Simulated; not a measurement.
# Sn2Y2N2, PBE: a self-consistent calculation at fixed positions

Program: an electronic-structure code (development build), plane waves with its own PAW datasets. The cell is a known structure type with other elements put in, then strained and with its atoms displaced. It was generated, and needn't be a real material.

## Input

Lengths are in Å, energies in eV and positions fractional. Keys for the starting density, mixing and convergence are left out.

```yaml
crystal:
  lattice:
    - [1.649135, 2.834748, 0.000728]
    - [-1.665126, 2.84398, 0.006138]
    - [-0.017692, 0.012963, 11.001359]
  atoms:
    - { symbol: Sn, position: [0.990239, 0.020895, 0.011862] }
    - { symbol: Sn, position: [0.955472, 0.996565, 0.506898] }
    - { symbol: "Y", position: [0.322071, 0.37957, 0.249625] }
    - { symbol: "Y", position: [0.63063, 0.648794, 0.746004] }
    - { symbol: "N", position: [0.680509, 0.662447, 0.079135] }
    - { symbol: "N", position: [0.273197, 0.341497, 0.58054] }
kpoints:
  mp_grid: { grid: [6, 6, 2], shift: [0.5, 0.5, 0.0] }
magnetization:
  spin_polarized: false
scf:
  occupations: { method: fermi_dirac }
  lower_state_search: "off"
hamiltonian:
  pseudopotentials: { kind: paw }
  xc: pbe
basis:
  ecutwfc: 420
```

## Result

- Free energy: -20512.7833 eV per cell, -3418.7972 eV per atom (its zero depends on the PAW datasets)
- Energy extrapolated to zero smearing: -20512.7345 eV per cell
- Valence electrons: 60
- k-points at the start of the run: 36
- Spin: not polarised

Electrons near each atom are the smooth valence density's integral over a sphere (radii in Å: Sn 1.40, Y 1.40, N 1.02). The spheres may overlap, only waves up to 11 Å⁻¹ are summed, and the values aren't ionic charges.

| Atom | Electrons |
|---|---|
| Sn 1 | 12.77 |
| Sn 2 | 12.71 |
| Y 3 | 9.07 |
| Y 4 | 9.06 |
| N 5 | 5.05 |
| N 6 | 5.02 |

Long-wave Fourier components of the smooth valence density, as its integral over the cell times exp(-iG·r), in electrons:

| h k l | d, Å | Re | Im |
|---|---|---|---|
| 0 0 1 | 11.001 | -0.24 | -0.38 |
| 0 0 2 | 5.501 | 10.6 | -10.6 |
| 0 0 3 | 3.667 | 0.41 | -0.84 |
| 0 1 0 | 2.869 | 5.63 | -0.23 |
| 1 0 0 | 2.855 | 8.04 | 1.56 |
| 1 1 0 | 2.839 | 8.61 | 1.05 |
| 0 1 1 | 2.779 | -4.46 | 3.89 |
| 0 1 -1 | 2.774 | 4.52 | 3.15 |
| 1 0 -1 | 2.765 | 4.35 | 4.56 |
| 1 0 1 | 2.763 | -5.20 | 2.62 |
| 1 1 1 | 2.751 | 7.49 | -6.87 |
| 0 0 4 | 2.750 | 21.4 | -8.48 |
| 1 1 -1 | 2.748 | -5.70 | -6.78 |
| 0 1 2 | 2.548 | 17.7 | 0.14 |

This state isn't known to be the ground state.
